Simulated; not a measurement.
# Sm4S3O4, a composed functional: a self-consistent calculation at fixed positions

Program: an electronic-structure code (development build), plane waves with its own PAW datasets. The cell is a known structure type with other elements put in, then strained and with its atoms displaced. It was generated, and needn't be a real material.

## Input

Lengths are in Å, energies in eV and positions fractional. Keys for the starting density, mixing and convergence are left out.

```yaml
crystal:
  lattice:
    - [-8.237109, -0.032375, 0.019802]
    - [-0.015185, -3.8557, 0.035688]
    - [-0.007303, 1.870618, 6.148072]
  atoms:
    - { symbol: Sm, position: [0.004038, 0.000465, 0.987744] }
    - { symbol: Sm, position: [0.502212, 0.01393, 0.050592] }
    - { symbol: Sm, position: [0.776068, 0.683909, 0.352423] }
    - { symbol: Sm, position: [0.233319, 0.674336, 0.357767] }
    - { symbol: S, position: [0.654507, 0.344184, 0.712112] }
    - { symbol: S, position: [0.355257, 0.357398, 0.728738] }
    - { symbol: S, position: [0.988276, 0.284544, 0.597829] }
    - { symbol: O, position: [0.738135, 0.04518, 0.157268] }
    - { symbol: O, position: [0.252691, 0.079457, 0.166856] }
    - { symbol: O, position: [0.00384, 0.602631, 0.17526] }
    - { symbol: O, position: [0.497124, 0.633215, 0.21627] }
kpoints:
  mp_grid: { grid: [3, 5, 3], shift: [0.0, 0.0, 0.5] }
magnetization:
  spin_polarized: false
scf:
  occupations: { method: fermi_dirac }
  lower_state_search: standard
hamiltonian:
  pseudopotentials: { kind: paw }
  xc: { exchange: r2scan, correlation: pbe }
basis:
  ecutwfc: 500
```

## Result

- Free energy: -38021.3143 eV per cell, -3456.4831 eV per atom (its zero depends on the PAW datasets)
- Energy extrapolated to zero smearing: -38020.8904 eV per cell
- Valence electrons: 106
- k-points at the start of the run: 23
- Spin: not polarised

Electrons near each atom are the smooth valence density's integral over a sphere (radii in Å: Sm 1.40, S 1.32, O 0.95). The spheres may overlap, only waves up to 11 Å⁻¹ are summed, and the values aren't ionic charges.

| Atom | Electrons |
|---|---|
| Sm 1 | 13.72 |
| Sm 2 | 14.06 |
| Sm 3 | 13.79 |
| Sm 4 | 13.76 |
| S 5 | 5.20 |
| S 6 | 5.23 |
| S 7 | 5.35 |
| O 8 | 5.83 |
| O 9 | 5.81 |
| O 10 | 5.85 |
| O 11 | 5.80 |

Long-wave Fourier components of the smooth valence density, as its integral over the cell times exp(-iG·r), in electrons:

| h k l | d, Å | Re | Im |
|---|---|---|---|
| 1 0 0 | 8.237 | 2.29 | 0.05 |
| 0 0 1 | 6.165 | 13.4 | -31.9 |
| 1 0 1 | 4.947 | -3.59 | 0.17 |
| 1 0 -1 | 4.925 | -2.72 | -0.71 |
| 2 0 0 | 4.118 | 2.39 | 0.48 |
| 0 1 0 | 3.699 | 8.67 | 11.4 |
| 0 1 -1 | 3.660 | 4.10 | -7.20 |
| 2 0 1 | 3.432 | 26.1 | 9.72 |
| 2 0 -1 | 3.417 | 26.3 | -13.3 |
| 1 1 0 | 3.386 | -1.23 | 3.43 |
| 1 -1 0 | 3.363 | -0.03 | -1.34 |
| 1 1 -1 | 3.352 | -1.72 | -6.16 |
| 1 -1 1 | 3.337 | 1.33 | 3.64 |
| 0 0 2 | 3.083 | -3.64 | -5.29 |

This state isn't known to be the ground state.
